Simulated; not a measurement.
# Hf4Te20, r2SCAN: a self-consistent calculation at fixed positions

Program: an electronic-structure code (development build), plane waves with its own PAW datasets. The cell is a crystal's, with a point defect. It was generated, and needn't be a real material.

## Input

Lengths are in Å, energies in eV and positions fractional. Keys for the starting density, mixing and convergence are left out.

```yaml
crystal:
  lattice:
    - [7.901648, -0.136131, 0.009849]
    - [2.09951, -7.225168, -0.045215]
    - [-0.017013, -0.090342, -13.884305]
  atoms:
    - { symbol: Hf, position: [0.328661, 0.6688, 0.753823] }
    - { symbol: Te, position: [0.845918, 0.653546, 0.754814] }
    - { symbol: Te, position: [0.157861, 0.338562, 0.245297] }
    - { symbol: Te, position: [0.668752, 0.329466, 0.248815] }
    - { symbol: Te, position: [0.112387, 0.588431, 0.559092] }
    - { symbol: Te, position: [0.601957, 0.595532, 0.569371] }
    - { symbol: Te, position: [0.401713, 0.420982, 0.06442] }
    - { symbol: Te, position: [0.881368, 0.42893, 0.066762] }
    - { symbol: Te, position: [0.393597, 0.420665, 0.438206] }
    - { symbol: Te, position: [0.897367, 0.412205, 0.433947] }
    - { symbol: Te, position: [0.084364, 0.582452, 0.936197] }
    - { symbol: Te, position: [0.609172, 0.591342, 0.939146] }
    - { symbol: Hf, position: [0.142898, 0.374688, 0.746825] }
    - { symbol: Hf, position: [0.65907, 0.381592, 0.750788] }
    - { symbol: Te, position: [0.332107, 0.634277, 0.253592] }
    - { symbol: Hf, position: [0.824492, 0.637496, 0.244869] }
    - { symbol: Te, position: [0.463204, 0.144789, 0.85758] }
    - { symbol: Te, position: [0.961358, 0.120249, 0.855141] }
    - { symbol: Te, position: [0.025986, 0.831912, 0.340842] }
    - { symbol: Te, position: [0.525845, 0.85626, 0.358927] }
    - { symbol: Te, position: [0.040701, 0.87345, 0.148429] }
    - { symbol: Te, position: [0.52776, 0.852583, 0.153342] }
    - { symbol: Te, position: [0.464056, 0.141676, 0.645647] }
    - { symbol: Te, position: [0.976932, 0.127951, 0.652637] }
kpoints:
  mp_grid: { grid: [3, 3, 2], shift: [0.5, 0.5, 0.0] }
magnetization:
  spin_polarized: false
scf:
  occupations: { method: cold, width: 0.0107 }
  lower_state_search: "off"
hamiltonian:
  pseudopotentials: { kind: paw }
  xc: r2scan
basis:
  ecutwfc: 500
```

## Result

- Free energy: -202829.8803 eV per cell, -8451.2450 eV per atom (its zero depends on the PAW datasets)
- Energy extrapolated to zero smearing: -202829.8802 eV per cell
- Valence electrons: 424
- k-points at the start of the run: 10
- Spin: not polarised

Electrons near each atom are the smooth valence density's integral over a sphere (radii in Å: Hf 1.40, Te 1.40). The spheres may overlap, only waves up to 11 Å⁻¹ are summed, and the values aren't ionic charges.

| Atom | Electrons |
|---|---|
| Hf 1 | 23.76 |
| Te 2 | 14.24 |
| Te 3 | 14.08 |
| Te 4 | 14.09 |
| Te 5 | 14.08 |
| Te 6 | 14.05 |
| Te 7 | 14.02 |
| Te 8 | 14.11 |
| Te 9 | 14.05 |
| Te 10 | 14.03 |
| Te 11 | 14.08 |
| Te 12 | 14.10 |
| Hf 13 | 23.99 |
| Hf 14 | 23.94 |
| Te 15 | 14.09 |
| Hf 16 | 24.00 |
| Te 17 | 14.04 |
| Te 18 | 14.09 |
| Te 19 | 14.22 |
| Te 20 | 14.09 |
| Te 21 | 14.13 |
| Te 22 | 14.16 |
| Te 23 | 14.06 |
| Te 24 | 14.11 |

Long-wave Fourier components of the smooth valence density, as the integral over the cell of the density times exp(-iG·r), in electrons:

| h k l | d, Å | Re | Im |
|---|---|---|---|
| 0 0 1 | 13.883 | 2.52 | 18.3 |
| 1 0 0 | 7.550 | 3.03 | 1.88 |
| 0 1 0 | 7.188 | -119 | 9.27 |
| 0 0 2 | 6.942 | -106 | -1.05 |
| 1 0 -1 | 6.650 | -14.5 | 10.9 |
| 1 0 1 | 6.615 | 18.7 | -0.85 |
| 0 1 1 | 6.418 | 51.7 | -11.1 |
| 0 1 -1 | 6.349 | -51.1 | 11.3 |
| 1 1 0 | 6.201 | -0.06 | -6.25 |
| 1 1 1 | 5.675 | 0.20 | 15.1 |
| 1 1 -1 | 5.649 | 2.54 | -19.6 |
| 1 0 -2 | 5.126 | -5.17 | -1.36 |
| 1 0 2 | 5.094 | -7.96 | -0.10 |
| 0 1 2 | 5.026 | 3.35 | -4.07 |

This state isn't known to be the ground state.
